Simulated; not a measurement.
# Lu4I4O4, r2SCAN: a self-consistent calculation at fixed positions

Program: an electronic-structure code (development build), plane waves with its own PAW datasets. The cell is a slab in vacuum. It was generated, and needn't be a real material.

## Input

Lengths are in Å, energies in eV and positions fractional. Keys for the starting density, mixing and convergence are left out.

```yaml
crystal:
  lattice:
    - [3.945222, 0.0, 0.0]
    - [0.277038, -9.237227, 0.0]
    - [0.0, 0.0, 22.10377007]
  atoms:
    - { symbol: Lu, position: [0.733518, 0.376815, 0.45619804] }
    - { symbol: Lu, position: [0.74946, 0.367952, 0.62495734] }
    - { symbol: Lu, position: [0.242243, 0.619778, 0.36811703] }
    - { symbol: Lu, position: [0.249675, 0.607542, 0.53523191] }
    - { symbol: I, position: [0.248072, 0.186483, 0.36894418] }
    - { symbol: I, position: [0.224914, 0.167962, 0.53910371] }
    - { symbol: I, position: [0.749201, 0.822616, 0.45345616] }
    - { symbol: I, position: [0.739484, 0.809824, 0.63188297] }
    - { symbol: O, position: [0.75877, 0.481415, 0.36877409] }
    - { symbol: O, position: [0.743121, 0.496563, 0.53650863] }
    - { symbol: O, position: [0.25541, 0.492841, 0.45094154] }
    - { symbol: O, position: [0.199917, 0.483233, 0.62492488] }
kpoints:
  mp_grid: { grid: [5, 2, 1], shift: [0.0, 0.5, 0.0] }
magnetization:
  spin_polarized: false
scf:
  occupations: { method: fermi_dirac }
hamiltonian:
  pseudopotentials: { kind: paw }
  xc: r2scan
basis:
  ecutwfc: 500
```

## Result

- Free energy: -91379.0863 eV per cell, -7614.9239 eV per atom (its zero depends on the PAW datasets)
- Energy extrapolated to zero smearing: -91379.0791 eV per cell
- Valence electrons: 192
- k-points at the start of the run: 5
- Spin: not polarised

Electrons near each atom are the smooth valence density's integral over a sphere (radii in Å: Lu 1.40, I 1.40, O 0.95). The spheres may overlap, only waves up to 11 Å⁻¹ are summed, and the values aren't ionic charges.

| Atom | Electrons |
|---|---|
| Lu 1 | 23.07 |
| Lu 2 | 22.81 |
| Lu 3 | 22.74 |
| Lu 4 | 22.94 |
| I 5 | 15.13 |
| I 6 | 15.12 |
| I 7 | 15.11 |
| I 8 | 15.09 |
| O 9 | 5.64 |
| O 10 | 5.82 |
| O 11 | 5.82 |
| O 12 | 5.68 |

Long-wave Fourier components of the smooth valence density, as the integral over the cell of the density times exp(-iG·r), in electrons:

| h k l | d, Å | Re | Im |
|---|---|---|---|
| 0 0 1 | 22.104 | -157 | -3.35 |
| 0 0 2 | 11.052 | 75.2 | 4.30 |
| 0 1 0 | 9.237 | -64.8 | -4.17 |
| 0 1 1 | 8.523 | 55.1 | 6.08 |
| 0 1 -1 | 8.523 | 52.4 | 1.67 |
| 0 0 3 | 7.368 | 4.61 | -2.62 |
| 0 1 2 | 7.088 | -29.7 | -5.15 |
| 0 1 -2 | 7.088 | -24.1 | -0.41 |
| 0 1 3 | 5.760 | 2.71 | 0.99 |
| 0 1 -3 | 5.760 | -3.14 | 0.28 |
| 0 0 4 | 5.526 | -40.7 | 0.31 |
| 0 1 4 | 4.742 | 13.5 | 4.06 |
| 0 1 -4 | 4.742 | 13.7 | 0.22 |
| 0 2 0 | 4.619 | -7.80 | 2.30 |

This state isn't known to be the ground state.
